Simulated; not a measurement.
# Se6Al4, r2SCAN: a self-consistent calculation at fixed positions

Program: an electronic-structure code (development build), plane waves with its own PAW datasets. The cell is strained, with displaced atoms. It was generated, and needn't be a real material.

## Input

Lengths are in Å, energies in eV and positions fractional. Keys for the starting density, mixing and convergence are left out.

```yaml
crystal:
  lattice:
    - [0.021859, 7.014012, 0.073338]
    - [5.910757, -3.488038, -0.02959]
    - [3.82631, -0.056021, -6.385404]
  atoms:
    - { symbol: Se, position: [0.750576, 0.333218, 0.000506] }
    - { symbol: Se, position: [0.573424, 0.330971, 0.504893] }
    - { symbol: Se, position: [0.077223, 0.996295, 0.005008] }
    - { symbol: Se, position: [0.92059, 0.991328, 0.494296] }
    - { symbol: Se, position: [0.40203, 0.646759, 0.002334] }
    - { symbol: Se, position: [0.259785, 0.683304, 0.493925] }
    - { symbol: Al, position: [0.456137, 0.086352, 0.864915] }
    - { symbol: Al, position: [0.626709, 0.100445, 0.367047] }
    - { symbol: Al, position: [0.141934, 0.420869, 0.868044] }
    - { symbol: Al, position: [0.293879, 0.405023, 0.373861] }
kpoints:
  mp_grid: { grid: [3, 4, 3], shift: [0.0, 0.0, 0.5] }
magnetization:
  spin_polarized: false
scf:
  occupations: { method: fermi_dirac }
  lower_state_search: "off"
hamiltonian:
  pseudopotentials: { kind: paw }
  xc: r2scan
basis:
  ecutwfc: 500
```

## Result

- Free energy: -35039.3284 eV per cell, -3503.9328 eV per atom (its zero depends on the PAW datasets)
- Energy extrapolated to zero smearing: -35039.3283 eV per cell
- Valence electrons: 108
- k-points at the start of the run: 19
- Spin: not polarised

Electrons near each atom are the smooth valence density's integral over a sphere (radii in Å: Se 1.40, Al 1.40). The spheres may overlap, only waves up to 11 Å⁻¹ are summed, and the values aren't ionic charges.

| Atom | Electrons |
|---|---|
| Se 1 | 15.14 |
| Se 2 | 15.27 |
| Se 3 | 15.03 |
| Se 4 | 15.00 |
| Se 5 | 15.24 |
| Se 6 | 15.16 |
| Al 7 | 2.10 |
| Al 8 | 2.14 |
| Al 9 | 2.21 |
| Al 10 | 2.13 |

Long-wave Fourier components of the smooth valence density, as the integral over the cell of the density times exp(-iG·r), in electrons:

| h k l | d, Å | Re | Im |
|---|---|---|---|
| 0 0 1 | 6.389 | -0.02 | -1.27 |
| 1 0 0 | 5.817 | -2.07 | -3.99 |
| 1 -1 0 | 5.729 | -0.12 | 0.61 |
| 0 1 1 | 5.625 | -2.12 | -2.65 |
| 1 -1 -1 | 5.115 | -2.48 | 1.90 |
| 0 1 0 | 5.083 | 0.28 | -2.58 |
| 1 0 1 | 5.051 | 2.87 | -0.82 |
| 1 0 -1 | 3.809 | 2.34 | 0.44 |
| 1 -1 1 | 3.734 | 0.47 | 0.59 |
| 0 1 2 | 3.688 | 0.24 | 0.99 |
| 2 -1 0 | 3.506 | 38.7 | 0.41 |
| 1 1 1 | 3.448 | 1.13 | -34.4 |
| 1 -2 -1 | 3.431 | -0.62 | -38.1 |
| 0 1 -1 | 3.248 | -3.15 | -0.88 |

This state isn't known to be the ground state.
